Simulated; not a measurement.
# Pt2Cu2, PBE0: a self-consistent calculation at fixed positions

Program: an electronic-structure code (development build), plane waves with its own PAW datasets. The cell is a crystal's, with a point defect. It was generated, and needn't be a real material.

## Input

Lengths are in Å, energies in eV and positions fractional. Keys for the starting density, mixing and convergence are left out.

```yaml
crystal:
  lattice:
    - [3.72492, -0.022829, -0.041609]
    - [-0.022829, 3.802426, 0.040394]
    - [-0.038573, 0.037447, 3.498726]
  atoms:
    - { symbol: Pt, position: [0.029581, 0.519959, 0.491619] }
    - { symbol: Cu, position: [0.443251, 0.012304, 0.539086] }
    - { symbol: Cu, position: [0.482513, 0.577498, 0.960895] }
    - { symbol: Pt, position: [0.046449, 0.987783, 0.919528] }
kpoints:
  mp_grid: { grid: [3, 3, 4], shift: [0, 0, 0] }
magnetization:
  spin_polarized: false
scf:
  occupations: { method: cold, width: 0.0167 }
hamiltonian:
  pseudopotentials: { kind: paw }
  xc: pbe0
basis:
  ecutwfc: 420
```

## Result

The hybrid ran on the mesh above. Its free energy and density were then corrected to a 5×5×5 mesh, by adding the change that a PBE run showed between the two meshes.

- Free energy: -38289.7306 eV per cell, -9572.4326 eV per atom (its zero depends on the PAW datasets)
- Valence electrons: 74
- k-points at the start of the run: 19
- Spin: not polarised

Electrons near each atom are the smooth valence density's integral over a sphere (radii in Å: Pt 1.40, Cu 1.40). The spheres may overlap, only waves up to 11 Å⁻¹ are summed, and the values aren't ionic charges.

| Atom | Electrons |
|---|---|
| Pt 1 | 17.56 |
| Cu 2 | 19.92 |
| Cu 3 | 19.40 |
| Pt 4 | 17.93 |

Long-wave Fourier components of the smooth valence density, as its integral over the cell times exp(-iG·r), in electrons:

| h k l | d, Å | Re | Im |
|---|---|---|---|
| 0 1 0 | 3.802 | 1.87 | 8.89 |
| 1 0 0 | 3.724 | -5.75 | -13.4 |
| 0 0 1 | 3.498 | -1.53 | 12.9 |
| 1 -1 0 | 2.676 | -1.75 | -0.94 |
| 1 1 0 | 2.645 | -0.17 | -7.97 |
| 0 1 1 | 2.601 | -8.96 | 12.1 |
| 1 0 -1 | 2.578 | -4.83 | 5.07 |
| 0 1 -1 | 2.547 | -5.94 | 1.32 |
| 1 0 1 | 2.522 | 0.64 | -0.05 |
| 1 -1 -1 | 2.158 | 32.6 | 5.40 |
| 1 1 -1 | 2.111 | 31.7 | -8.08 |
| 1 1 1 | 2.109 | 37.1 | -0.95 |
| 1 -1 1 | 2.095 | 33.2 | 11.9 |
| 0 2 0 | 1.901 | 28.4 | -11.3 |

This state isn't known to be the ground state.
